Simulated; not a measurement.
# Au5Ba, RPBE: a self-consistent calculation at fixed positions

Program: an electronic-structure code (development build), plane waves with its own PAW datasets. The cell is strained, with displaced atoms. It was generated, and needn't be a real material.

## Input

Lengths are in Å, energies in eV and positions fractional. Keys for the starting density, mixing and convergence are left out.

```yaml
crystal:
  lattice:
    - [2.71712, 4.772477, 0.042554]
    - [-2.834275, 4.840117, -0.083192]
    - [0.100375, -0.018729, 4.434851]
  atoms:
    - { symbol: Au, position: [0.326459, 0.303784, 0.996723] }
    - { symbol: Au, position: [0.693929, 0.655216, 0.038693] }
    - { symbol: Ba, position: [0.046586, 0.015615, 0.020956] }
    - { symbol: Au, position: [0.514586, 0.465957, 0.521626] }
    - { symbol: Au, position: [0.487424, 0.995362, 0.551795] }
    - { symbol: Au, position: [0.999809, 0.458322, 0.514594] }
kpoints:
  mp_grid: { grid: [4, 4, 4], shift: [0.5, 0.5, 0.0] }
magnetization:
  spin_polarized: false
scf:
  occupations: { method: fermi_dirac, width: 0.0181 }
  lower_state_search: "off"
hamiltonian:
  pseudopotentials: { kind: paw }
  xc: rpbe
basis:
  ecutwfc: 420
```

## Result

- Free energy: -71776.7796 eV per cell, -11962.7966 eV per atom (its zero depends on the PAW datasets)
- Energy extrapolated to zero smearing: -71776.7782 eV per cell
- Valence electrons: 105
- k-points at the start of the run: 32
- Spin: not polarised

Electrons near each atom are the smooth valence density's integral over a sphere (radii in Å: Au 1.40, Ba 1.40). The spheres may overlap, only waves up to 11 Å⁻¹ are summed, and the values aren't ionic charges.

| Atom | Electrons |
|---|---|
| Au 1 | 18.18 |
| Au 2 | 18.04 |
| Ba 3 | 7.53 |
| Au 4 | 17.99 |
| Au 5 | 18.14 |
| Au 6 | 18.13 |

Long-wave Fourier components of the smooth valence density, as its integral over the cell times exp(-iG·r), in electrons:

| h k l | d, Å | Re | Im |
|---|---|---|---|
| 0 1 0 | 4.854 | -22.4 | -9.35 |
| 1 1 0 | 4.805 | -29.0 | -7.55 |
| 1 0 0 | 4.754 | -22.0 | -0.78 |
| 0 0 1 | 4.431 | -8.61 | 4.13 |
| 0 1 -1 | 3.346 | 2.16 | 1.09 |
| 1 0 1 | 3.300 | 8.70 | -5.21 |
| 1 1 -1 | 3.270 | 1.77 | 3.10 |
| 1 1 1 | 3.245 | -2.86 | -1.50 |
| 0 1 1 | 3.204 | 8.35 | 5.69 |
| 1 0 -1 | 3.187 | 2.32 | 3.06 |
| 1 2 0 | 2.803 | 11.8 | 3.12 |
| 1 -1 0 | 2.773 | 13.1 | -5.73 |
| 2 1 0 | 2.745 | 12.3 | -2.86 |
| 0 2 0 | 2.427 | 17.2 | 5.85 |

This state isn't known to be the ground state.
